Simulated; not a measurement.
# C6N2Br2, a composed functional: a self-consistent calculation at fixed positions

Program: an electronic-structure code (development build), plane waves with its own PAW datasets. The cell is strained, with displaced atoms. It was generated, and needn't be a real material.

## Input

Lengths are in Å, energies in eV and positions fractional. Keys for the starting density, mixing and convergence are left out.

```yaml
crystal:
  lattice:
    - [5.386081, -0.187054, -0.107744]
    - [-0.226646, 5.838862, -0.355556]
    - [-0.785844, -0.332743, 6.077352]
  atoms:
    - { symbol: C, position: [0.044069, 0.257869, 0.742136] }
    - { symbol: C, position: [0.972122, 0.755242, 0.243181] }
    - { symbol: C, position: [0.884966, 0.261593, 0.891199] }
    - { symbol: C, position: [0.115987, 0.736829, 0.105386] }
    - { symbol: C, position: [0.715526, 0.253273, 0.035886] }
    - { symbol: C, position: [0.274951, 0.759667, 0.959194] }
    - { symbol: "N", position: [0.577347, 0.235988, 0.17117] }
    - { symbol: "N", position: [0.419567, 0.746137, 0.8204] }
    - { symbol: Br, position: [0.250398, 0.254523, 0.5301] }
    - { symbol: Br, position: [0.747722, 0.758803, 0.467342] }
kpoints:
  mp_grid: { grid: [2, 2, 2], shift: [0, 0, 0] }
magnetization:
  spin_polarized: false
scf:
  occupations: { method: methfessel_paxton, width: 0.0177 }
hamiltonian:
  pseudopotentials: { kind: paw }
  xc: { exchange: pbe, correlation: pbe, exx: { coeff: 0.439 } }
basis:
  ecutwfc: 420
```

## Result

The hybrid ran on the mesh above. Its free energy and density were then corrected to a 4×3×3 mesh, by adding the change that a PBE run showed between the two meshes.

- Free energy: -7835.3804 eV per cell, -783.5380 eV per atom (its zero depends on the PAW datasets)
- Valence electrons: 48
- k-points at the start of the run: 8
- Spin: not polarised

Electrons near each atom are the smooth valence density's integral over a sphere (radii in Å: C 1.06, N 1.02, Br 1.40). The spheres may overlap, only waves up to 11 Å⁻¹ are summed, and the values aren't ionic charges.

| Atom | Electrons |
|---|---|
| C 1 | 4.02 |
| C 2 | 4.18 |
| C 3 | 4.41 |
| C 4 | 4.74 |
| C 5 | 4.85 |
| C 6 | 4.77 |
| N 7 | 5.16 |
| N 8 | 5.07 |
| Br 9 | 6.18 |
| Br 10 | 6.03 |

Long-wave Fourier components of the smooth valence density, as the integral over the cell of the density times exp(-iG·r), in electrons:

| h k l | d, Å | Re | Im |
|---|---|---|---|
| 0 0 1 | 6.026 | 5.25 | 0.17 |
| 0 1 0 | 5.796 | -0.01 | 0.02 |
| 1 0 0 | 5.311 | 2.26 | -0.43 |
| 0 1 -1 | 4.456 | -2.97 | 0.78 |
| 1 0 -1 | 4.332 | -6.16 | 0.09 |
| 1 -1 0 | 4.103 | -4.24 | 0.19 |
| 0 1 1 | 3.945 | 2.14 | -0.52 |
| 1 1 0 | 3.752 | 3.17 | 0.61 |
| 1 0 1 | 3.709 | 4.12 | 0.02 |
| 1 1 -1 | 3.494 | 1.74 | 0.13 |
| 1 -1 -1 | 3.446 | -2.93 | -1.10 |
| 1 -1 1 | 3.339 | -28.1 | -0.80 |
| 0 0 2 | 3.013 | 1.54 | -0.46 |
| 1 1 1 | 2.946 | 24.4 | 0.37 |

This state isn't known to be the ground state.
